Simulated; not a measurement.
# Ba2BiPtO6, PBE: a self-consistent calculation at fixed positions

Program: an electronic-structure code (development build), plane waves with its own PAW datasets. The cell is a known structure type with other elements put in, then strained and with its atoms displaced. It was generated, and needn't be a real material.

## Input

Lengths are in Å, energies in eV and positions fractional. Keys for the starting density, mixing and convergence are left out.

```yaml
crystal:
  lattice:
    - [-0.049221, 4.197153, 4.172001]
    - [4.253062, -0.045584, 4.168364]
    - [4.242192, 4.182646, -0.034715]
  atoms:
    - { symbol: Ba, position: [0.265046, 0.24091, 0.241513] }
    - { symbol: Ba, position: [0.760421, 0.743734, 0.745233] }
    - { symbol: Bi, position: [0.519837, 0.515741, 0.485697] }
    - { symbol: Pt, position: [0.99828, 0.98689, 0.007631] }
    - { symbol: O, position: [0.742345, 0.229852, 0.269047] }
    - { symbol: O, position: [0.208398, 0.772774, 0.244188] }
    - { symbol: O, position: [0.236536, 0.74847, 0.758443] }
    - { symbol: O, position: [0.740889, 0.262684, 0.758824] }
    - { symbol: O, position: [0.258023, 0.233067, 0.765654] }
    - { symbol: O, position: [0.741793, 0.781344, 0.231969] }
kpoints:
  mp_grid: { grid: [4, 4, 4], shift: [0.5, 0.5, 0.5] }
magnetization:
  spin_polarized: false
scf:
  occupations: { method: fermi_dirac }
  lower_state_search: "off"
hamiltonian:
  pseudopotentials: { kind: paw }
  xc: pbe
basis:
  ecutwfc: 420
```

## Result

- Free energy: -40223.8367 eV per cell, -4022.3837 eV per atom (its zero depends on the PAW datasets)
- Energy extrapolated to zero smearing: -40223.7584 eV per cell
- Valence electrons: 89
- k-points at the start of the run: 32
- Spin: not polarised

Electrons near each atom are the smooth valence density's integral over a sphere (radii in Å: Ba 1.40, Bi 1.40, Pt 1.40, O 0.95). The spheres may overlap, only waves up to 11 Å⁻¹ are summed, and the values aren't ionic charges.

| Atom | Electrons |
|---|---|
| Ba 1 | 7.37 |
| Ba 2 | 7.37 |
| Bi 3 | 13.04 |
| Pt 4 | 17.36 |
| O 5 | 5.62 |
| O 6 | 5.69 |
| O 7 | 5.63 |
| O 8 | 5.66 |
| O 9 | 5.59 |
| O 10 | 5.75 |

Long-wave Fourier components of the smooth valence density, as its integral over the cell times exp(-iG·r), in electrons:

| h k l | d, Å | Re | Im |
|---|---|---|---|
| 1 0 0 | 4.902 | 3.82 | 1.72 |
| 0 1 0 | 4.897 | 5.95 | 2.13 |
| 0 0 1 | 4.881 | 4.65 | -1.58 |
| 1 1 1 | 4.827 | 4.47 | 2.13 |
| 0 1 1 | 4.272 | 23.2 | -2.13 |
| 1 0 1 | 4.212 | 23.3 | -2.09 |
| 1 1 0 | 4.187 | 22.8 | 1.71 |
| 1 -1 0 | 3.021 | 16.6 | -3.82 |
| 1 0 -1 | 3.004 | 16.0 | -1.69 |
| 0 1 -1 | 2.981 | 16.1 | 2.68 |
| 1 1 2 | 2.978 | 16.1 | -0.15 |
| 1 2 1 | 2.977 | 15.9 | -1.02 |
| 2 1 1 | 2.959 | 16.0 | -2.21 |
| 1 -1 -1 | 2.583 | 2.32 | 0.69 |

This state isn't known to be the ground state.
